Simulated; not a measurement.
# HSnSrGa, LDA: a self-consistent calculation at fixed positions

Program: an electronic-structure code (development build), plane waves with its own PAW datasets. The cell is a known structure type with other elements put in, at an estimated volume, with no exact symmetry. It was generated, and needn't be a real material.

## Input

Lengths are in Å, energies in eV and positions fractional. Keys for the starting density, mixing and convergence are left out.

```yaml
crystal:
  lattice:
    - [2.10431144, 3.80234244, 0.01595023]
    - [-2.21309324, 3.86514782, -0.01230223]
    - [0.03337349, 0.00248787, 5.16607884]
  atoms:
    - { symbol: H, position: [0.686338, 0.657872, 0.948413] }
    - { symbol: Sn, position: [0.333671, 0.310235, 0.450343] }
    - { symbol: Sr, position: [0.925409, 0.067455, 0.021729] }
    - { symbol: Ga, position: [0.590273, 0.735185, 0.534383] }
kpoints:
  mp_grid: { grid: [5, 5, 4], shift: [0.0, 0.5, 0.5] }
magnetization:
  spin_polarized: false
scf:
  occupations: { method: fermi_dirac }
  lower_state_search: "off"
hamiltonian:
  pseudopotentials: { kind: paw }
  xc: lda
basis:
  ecutwfc: 420
```

## Result

- Free energy: -13047.3803 eV per cell, -3261.8451 eV per atom (its zero depends on the PAW datasets)
- Energy extrapolated to zero smearing: -13047.3759 eV per cell
- Valence electrons: 38
- k-points at the start of the run: 50
- Spin: not polarised

Electrons near each atom are the smooth valence density's integral over a sphere (radii in Å: H 0.66, Sn 1.40, Sr 1.40, Ga 1.40). The spheres may overlap, only waves up to 11 Å⁻¹ are summed, and the values aren't ionic charges.

| Atom | Electrons |
|---|---|
| H 1 | 0.60 |
| Sn 2 | 12.57 |
| Sr 3 | 8.06 |
| Ga 4 | 12.23 |

Long-wave Fourier components of the smooth valence density, as its integral over the cell times exp(-iG·r), in electrons:

| h k l | d, Å | Re | Im |
|---|---|---|---|
| 0 0 1 | 5.166 | -13.7 | -1.81 |
| 1 1 0 | 3.833 | -5.39 | -1.77 |
| 0 1 0 | 3.808 | 0.27 | -0.72 |
| 1 0 0 | 3.715 | -8.56 | 0.43 |
| 0 1 -1 | 3.081 | 12.5 | -2.96 |
| 1 1 1 | 3.080 | 17.4 | 1.30 |
| 1 1 -1 | 3.076 | 9.31 | 1.44 |
| 0 1 1 | 3.049 | 2.79 | -2.84 |
| 1 0 1 | 3.033 | 12.1 | 3.72 |
| 1 0 -1 | 2.999 | 18.3 | 5.67 |
| 0 0 2 | 2.583 | 17.4 | -0.01 |
| 1 2 0 | 2.227 | 15.8 | -2.18 |
| 2 1 0 | 2.171 | 14.9 | 5.79 |
| 1 -1 0 | 2.158 | 12.3 | 6.95 |

This state isn't known to be the ground state.
